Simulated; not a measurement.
# PbCdLi2, r2SCAN: a self-consistent calculation at fixed positions

Program: an electronic-structure code (development build), plane waves with its own PAW datasets. The cell is a slab in vacuum. It was generated, and needn't be a real material.

## Input

Lengths are in Å, energies in eV and positions fractional. Keys for the starting density, mixing and convergence are left out.

```yaml
crystal:
  lattice:
    - [4.759416, 0.0, 0.0]
    - [-2.358246, -4.116284, 0.0]
    - [0.0, 0.0, 15.033185]
  atoms:
    - { symbol: Pb, position: [0.324203, 0.631111, 0.091119] }
    - { symbol: Cd, position: [0.696934, 0.277878, 0.237539] }
    - { symbol: Li, position: [0.787788, 0.309643, 0.061434] }
    - { symbol: Li, position: [0.950689, 0.972675, 0.160079] }
kpoints:
  mp_grid: { grid: [4, 5, 1], shift: [0.5, 0.0, 0.0] }
magnetization:
  spin_polarized: false
scf:
  occupations: { method: fermi_dirac }
  lower_state_search: "off"
hamiltonian:
  pseudopotentials: { kind: paw }
  xc: r2scan
basis:
  ecutwfc: 500
```

## Result

- Free energy: -20597.8513 eV per cell, -5149.4628 eV per atom (its zero depends on the PAW datasets)
- Energy extrapolated to zero smearing: -20597.8100 eV per cell
- Valence electrons: 40
- k-points at the start of the run: 10
- Spin: not polarised

Electrons near each atom are the smooth valence density's integral over a sphere (radii in Å: Pb 1.40, Cd 1.40, Li 1.40). The spheres may overlap, only waves up to 11 Å⁻¹ are summed, and the values aren't ionic charges.

| Atom | Electrons |
|---|---|
| Pb 1 | 12.11 |
| Cd 2 | 18.62 |
| Li 3 | 2.93 |
| Li 4 | 2.68 |

Long-wave Fourier components of the smooth valence density, as its integral over the cell times exp(-iG·r), in electrons:

| h k l | d, Å | Re | Im |
|---|---|---|---|
| 0 0 1 | 15.033 | 17.2 | -30.5 |
| 0 0 2 | 7.517 | -12.4 | -18.7 |
| 0 0 3 | 5.011 | -7.11 | 3.19 |
| 1 0 0 | 4.130 | -7.01 | 8.99 |
| 0 1 0 | 4.116 | -8.05 | -10.0 |
| 1 -1 0 | 4.111 | -17.3 | 1.55 |
| 1 0 1 | 3.982 | 9.05 | 1.78 |
| 1 0 -1 | 3.982 | -13.9 | -9.32 |
| 0 1 1 | 3.970 | -17.2 | 7.86 |
| 0 1 -1 | 3.970 | 6.80 | -1.73 |
| 1 -1 1 | 3.966 | -7.17 | 21.3 |
| 1 -1 -1 | 3.966 | -2.16 | -7.71 |
| 0 0 4 | 3.758 | 7.10 | -2.72 |
| 1 0 2 | 3.619 | -0.21 | -13.9 |

This state isn't known to be the ground state.
